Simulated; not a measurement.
# Ho2Na2S4, r2SCAN: a self-consistent calculation at fixed positions

Program: an electronic-structure code (development build), plane waves with its own PAW datasets. The cell is a known structure type with other elements put in, at an estimated volume. It was generated, and needn't be a real material.

## Input

Lengths are in Å, energies in eV and positions fractional. Keys for the starting density, mixing and convergence are left out.

```yaml
crystal:
  lattice:
    - [1.99605374, 3.45726852, 0.0]
    - [-3.99210546, 4.60969103, 6.67534682]
    - [1.99605374, 1.1524225, 6.67534682]
  atoms:
    - { symbol: Ho, position: [0.25, 0.25, 0.25] }
    - { symbol: Ho, position: [0.75, 0.75, 0.75] }
    - { symbol: Na, position: [0.0, 0.0, 0.0] }
    - { symbol: Na, position: [0.5, 0.5, 0.5] }
    - { symbol: S, position: [0.1361, 0.6213, 0.1065] }
    - { symbol: S, position: [0.6361, 0.1213, 0.6065] }
    - { symbol: S, position: [0.3639, 0.8787, 0.3935] }
    - { symbol: S, position: [0.8639, 0.3787, 0.8935] }
kpoints:
  mp_grid: { grid: [5, 3, 4], shift: [0.5, 0.5, 0.5] }
magnetization:
  spin_polarized: true
scf:
  occupations: { method: fermi_dirac }
hamiltonian:
  pseudopotentials: { kind: paw }
  xc: r2scan
basis:
  ecutwfc: 500
```

## Result

- Free energy: -29281.4289 eV per cell, -3660.1786 eV per atom (its zero depends on the PAW datasets)
- Energy extrapolated to zero smearing: -29281.4287 eV per cell
- Valence electrons: 84
- k-points at the start of the run: 30 (the crystal's symmetry wasn't imposed)
- Spin: collinear
- Total spin moment of the cell: about 0.0 μB

Electrons near each atom are the smooth valence density's integral over a sphere (radii in Å: Ho 1.40, Na 1.40, S 1.32). The spheres may overlap, only waves up to 11 Å⁻¹ are summed, and the values aren't ionic charges. The spin moments are the program's own, from other spheres that don't overlap.

| Atom | Electrons | Spin moment, μB |
|---|---|---|
| Ho 1 | 18.71 | -3.93 |
| Ho 2 | 18.71 | 3.93 |
| Na 3 | 8.23 | 0.00 |
| Na 4 | 8.23 | 0.00 |
| S 5 | 5.41 | 0.00 |
| S 6 | 5.41 | 0.00 |
| S 7 | 5.41 | 0.00 |
| S 8 | 5.41 | 0.00 |

Long-wave Fourier components of the smooth valence density, as its integral over the cell times exp(-iG·r), in electrons:

| h k l | d, Å | Re | Im |
|---|---|---|---|
| 0 1 1 | 6.675 | -23.7 | 0.00 |
| 1 1 0 | 3.407 | -14.4 | 0.00 |
| 1 0 1 | 3.407 | -14.4 | 0.00 |
| 0 2 0 | 3.407 | -14.4 | 0.00 |
| 0 2 2 | 3.338 | 30.3 | 0.00 |
| 1 2 1 | 3.268 | 29.7 | 0.00 |
| 1 -1 0 | 3.268 | 29.7 | 0.00 |
| 0 1 -1 | 3.268 | 29.7 | 0.00 |
| 1 0 -1 | 2.845 | 48.4 | 0.00 |
| 1 1 2 | 2.845 | 48.4 | 0.00 |
| 0 3 1 | 2.845 | 48.4 | 0.00 |
| 1 3 2 | 2.617 | -9.71 | 0.00 |
| 1 -2 -1 | 2.617 | -9.71 | 0.00 |
| 0 0 2 | 2.617 | -9.71 | 0.00 |

This state isn't known to be the ground state. An open f shell has many self-consistent states, and a run often ends in a higher one.
